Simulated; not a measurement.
# Fe4O8Ag4, PBE +U: a self-consistent calculation at fixed positions

Program: an electronic-structure code (development build), plane waves with its own PAW datasets. The cell matches entry 2105341 of the Crystallography Open Database, at 0.981 times its volume per atom.

## Input

Lengths are in Å, energies in eV and positions fractional. Keys for the starting density, mixing and convergence are left out.

```yaml
crystal:
  lattice:
    - [1.50976428, 2.61498724, 0.0]
    - [-1.50976428, 2.61498724, 12.3155829]
    - [3.01952856, 0.0, 12.3155829]
  atoms:
    - { symbol: Fe, position: [0.0, 0.0, 0.0] }
    - { symbol: Fe, position: [0.5, 0.5, 0.5] }
    - { symbol: Fe, position: [0.25, 0.75, 0.75] }
    - { symbol: Fe, position: [0.75, 0.25, 0.25] }
    - { symbol: O, position: [0.45835, 0.20835, 0.87495] }
    - { symbol: O, position: [0.95835, 0.70835, 0.37495] }
    - { symbol: O, position: [0.2083, 0.125, 0.4583] }
    - { symbol: O, position: [0.7083, 0.625, 0.9583] }
    - { symbol: O, position: [0.29165, 0.37505, 0.04165] }
    - { symbol: O, position: [0.79165, 0.87505, 0.54165] }
    - { symbol: O, position: [0.0417, 0.2917, 0.625] }
    - { symbol: O, position: [0.5417, 0.7917, 0.125] }
    - { symbol: Ag, position: [0.375, 0.2917, 0.9583] }
    - { symbol: Ag, position: [0.875, 0.7917, 0.4583] }
    - { symbol: Ag, position: [0.12495, 0.20835, 0.54165] }
    - { symbol: Ag, position: [0.62495, 0.70835, 0.04165] }
kpoints:
  mp_grid: { grid: [6, 4, 4], shift: [0.0, 0.0, 0.0] }
magnetization:
  spin_polarized: true
scf:
  occupations: { method: methfessel_paxton, width: 0.28 }
hamiltonian:
  pseudopotentials: { kind: paw }
  xc: pbe
  hubbard:
    projectors: all-electron-ortho-atomic
    sites: [{ species: Fe, l: d, u_eff: 4.98 }]
basis:
  ecutwfc: 420
```

## Result

- Free energy: -52808.9475 eV per cell, -3300.5592 eV per atom (its zero depends on the PAW datasets)
- Energy extrapolated to zero smearing: -52808.9476 eV per cell
- Valence electrons: 188
- k-points at the start of the run: 52 (the crystal's symmetry wasn't imposed)
- Spin: collinear
- Total spin moment of the cell: about 0.0 μB

Electrons near each atom are the smooth valence density's integral over a sphere (radii in Å: Fe 1.40, O 0.95, Ag 1.40). The spheres may overlap, only waves up to 11 Å⁻¹ are summed, and the values aren't ionic charges. The spin moments are the program's own, from other spheres that don't overlap.

| Atom | Electrons | Spin moment, μB |
|---|---|---|
| Fe 1 | 15.79 | 3.93 |
| Fe 2 | 15.79 | -3.93 |
| Fe 3 | 15.79 | 3.93 |
| Fe 4 | 15.79 | -3.93 |
| O 5 | 5.74 | 0.09 |
| O 6 | 5.74 | -0.09 |
| O 7 | 5.74 | -0.09 |
| O 8 | 5.74 | 0.09 |
| O 9 | 5.74 | -0.09 |
| O 10 | 5.74 | 0.09 |
| O 11 | 5.74 | -0.09 |
| O 12 | 5.74 | 0.09 |
| Ag 13 | 18.18 | 0.00 |
| Ag 14 | 18.18 | 0.00 |
| Ag 15 | 18.18 | 0.00 |
| Ag 16 | 18.18 | 0.00 |

Long-wave Fourier components of the smooth valence density, as its integral over the cell times exp(-iG·r), in electrons:

| h k l | d, Å | Re | Im |
|---|---|---|---|
| 0 2 2 | 6.158 | 11.9 | 0.00 |
| 0 4 4 | 3.079 | 78.6 | 0.00 |
| 0 1 -1 | 2.615 | 2.28 | 0.01 |
| 1 0 1 | 2.615 | 2.28 | -0.01 |
| 1 1 0 | 2.615 | 2.29 | 0.00 |
| 0 0 2 | 2.558 | 52.0 | 0.02 |
| 1 1 2 | 2.558 | -52.0 | -0.01 |
| 1 -1 0 | 2.558 | 52.0 | 0.02 |
| 0 2 0 | 2.558 | -52.0 | 0.02 |
| 1 0 -1 | 2.558 | -52.0 | 0.00 |
| 1 2 1 | 2.558 | 52.0 | 0.00 |
| 0 1 3 | 2.407 | 52.1 | 0.00 |
| 1 2 3 | 2.407 | 52.1 | 0.01 |
| 1 -2 -1 | 2.407 | 52.1 | 0.00 |

This state isn't known to be the ground state.
